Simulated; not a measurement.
# AuF5Cu, r2SCAN: a self-consistent calculation at fixed positions

Program: an electronic-structure code (development build), plane waves with its own PAW datasets. The cell is disordered. It was generated, and needn't be a real material.

## Input

Lengths are in Å, energies in eV and positions fractional. Keys for the starting density, mixing and convergence are left out.

```yaml
crystal:
  lattice:
    - [4.493089, -0.688373, 0.532532]
    - [-0.098512, 5.083883, 0.959518]
    - [-0.186639, 0.236201, 4.614875]
  atoms:
    - { symbol: Au, position: [0.684165, 0.247954, 0.858928] }
    - { symbol: F, position: [0.993724, 0.535803, 0.353647] }
    - { symbol: F, position: [0.709636, 0.695704, 0.045794] }
    - { symbol: F, position: [0.650149, 0.713158, 0.479015] }
    - { symbol: F, position: [0.212328, 0.558899, 0.760371] }
    - { symbol: F, position: [0.297726, 0.797054, 0.045082] }
    - { symbol: Cu, position: [0.178718, 0.049211, 0.459045] }
kpoints:
  mp_grid: { grid: [4, 4, 4], shift: [0.5, 0.5, 0.0] }
magnetization:
  spin_polarized: false
scf:
  occupations: { method: fermi_dirac }
  lower_state_search: "off"
hamiltonian:
  pseudopotentials: { kind: paw }
  xc: r2scan
basis:
  ecutwfc: 500
```

## Result

- Free energy: -23826.3951 eV per cell, -3403.7707 eV per atom (its zero depends on the PAW datasets)
- Energy extrapolated to zero smearing: -23826.2275 eV per cell
- Valence electrons: 73
- k-points at the start of the run: 32
- Spin: not polarised

Electrons near each atom are the smooth valence density's integral over a sphere (radii in Å: Au 1.40, F 0.96, Cu 1.40). The spheres may overlap, only waves up to 11 Å⁻¹ are summed, and the values aren't ionic charges.

| Atom | Electrons |
|---|---|
| Au 1 | 17.34 |
| F 2 | 6.47 |
| F 3 | 6.45 |
| F 4 | 6.48 |
| F 5 | 6.49 |
| F 6 | 6.47 |
| Cu 7 | 17.57 |

Long-wave Fourier components of the smooth valence density, as its integral over the cell times exp(-iG·r), in electrons:

| h k l | d, Å | Re | Im |
|---|---|---|---|
| 0 1 0 | 4.958 | 2.20 | 1.51 |
| 1 0 0 | 4.502 | 1.71 | -1.82 |
| 0 0 1 | 4.468 | -4.05 | 4.38 |
| 0 1 1 | 3.827 | 2.26 | -4.04 |
| 1 -1 0 | 3.649 | -5.35 | -11.4 |
| 1 0 1 | 3.356 | -18.7 | 8.04 |
| 1 1 0 | 3.088 | 4.74 | -13.3 |
| 1 0 -1 | 3.014 | -6.25 | 21.7 |
| 0 1 -1 | 2.971 | -19.8 | 4.81 |
| 1 -1 -1 | 2.970 | -13.8 | 16.2 |
| 1 1 1 | 2.865 | -2.74 | 27.3 |
| 1 -1 1 | 2.701 | -21.6 | -3.84 |
| 0 2 0 | 2.479 | -3.01 | -15.6 |
| 0 2 1 | 2.441 | -22.3 | 2.64 |

This state isn't known to be the ground state.
